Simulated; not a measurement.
# Au2Mg2, PBE: a self-consistent calculation at fixed positions

Program: an electronic-structure code (development build), plane waves with its own PAW datasets. The cell is strained, with displaced atoms. It was generated, and needn't be a real material.

## Input

Lengths are in Å, energies in eV and positions fractional. Keys for the starting density, mixing and convergence are left out.

```yaml
crystal:
  lattice:
    - [3.316409, -0.006366, -3.353954]
    - [0.001724, 3.314714, 0.00809]
    - [3.253182, 0.009815, 3.290728]
  atoms:
    - { symbol: Au, position: [0.984645, 0.004823, 0.058076] }
    - { symbol: Au, position: [0.448642, 0.953237, 0.5025] }
    - { symbol: Mg, position: [0.99207, 0.584119, 0.468686] }
    - { symbol: Mg, position: [0.537384, 0.490711, 0.99044] }
kpoints:
  mp_grid: { grid: [4, 5, 4], shift: [0.0, 0.5, 0.5] }
magnetization:
  spin_polarized: false
scf:
  occupations: { method: fermi_dirac }
  lower_state_search: "off"
hamiltonian:
  pseudopotentials: { kind: paw }
  xc: pbe
basis:
  ecutwfc: 420
```

## Result

- Free energy: -30147.8952 eV per cell, -7536.9738 eV per atom (its zero depends on the PAW datasets)
- Energy extrapolated to zero smearing: -30147.8747 eV per cell
- Valence electrons: 58
- k-points at the start of the run: 40
- Spin: not polarised

Electrons near each atom are the smooth valence density's integral over a sphere (radii in Å: Au 1.40, Mg 1.40). The spheres may overlap, only waves up to 11 Å⁻¹ are summed, and the values aren't ionic charges.

| Atom | Electrons |
|---|---|
| Au 1 | 17.95 |
| Au 2 | 17.89 |
| Mg 3 | 9.33 |
| Mg 4 | 9.05 |

Long-wave Fourier components of the smooth valence density, as its integral over the cell times exp(-iG·r), in electrons:

| h k l | d, Å | Re | Im |
|---|---|---|---|
| 1 0 0 | 4.716 | 0.95 | -1.04 |
| 0 0 1 | 4.627 | -0.88 | -6.39 |
| 1 0 -1 | 3.322 | 8.98 | 13.3 |
| 0 1 0 | 3.315 | 11.1 | 6.68 |
| 1 0 1 | 3.284 | 9.82 | -0.06 |
| 1 -1 0 | 2.715 | 0.72 | -4.60 |
| 1 1 0 | 2.708 | 2.61 | -3.48 |
| 0 1 1 | 2.700 | -0.72 | -10.0 |
| 0 1 -1 | 2.689 | -1.80 | -4.25 |
| 2 0 0 | 2.358 | 27.8 | 4.90 |
| 1 -1 -1 | 2.352 | 28.6 | 4.79 |
| 1 1 -1 | 2.341 | 26.2 | 3.58 |
| 1 1 1 | 2.334 | 28.0 | -0.07 |
| 1 -1 1 | 2.332 | 27.9 | 0.96 |

This state isn't known to be the ground state.
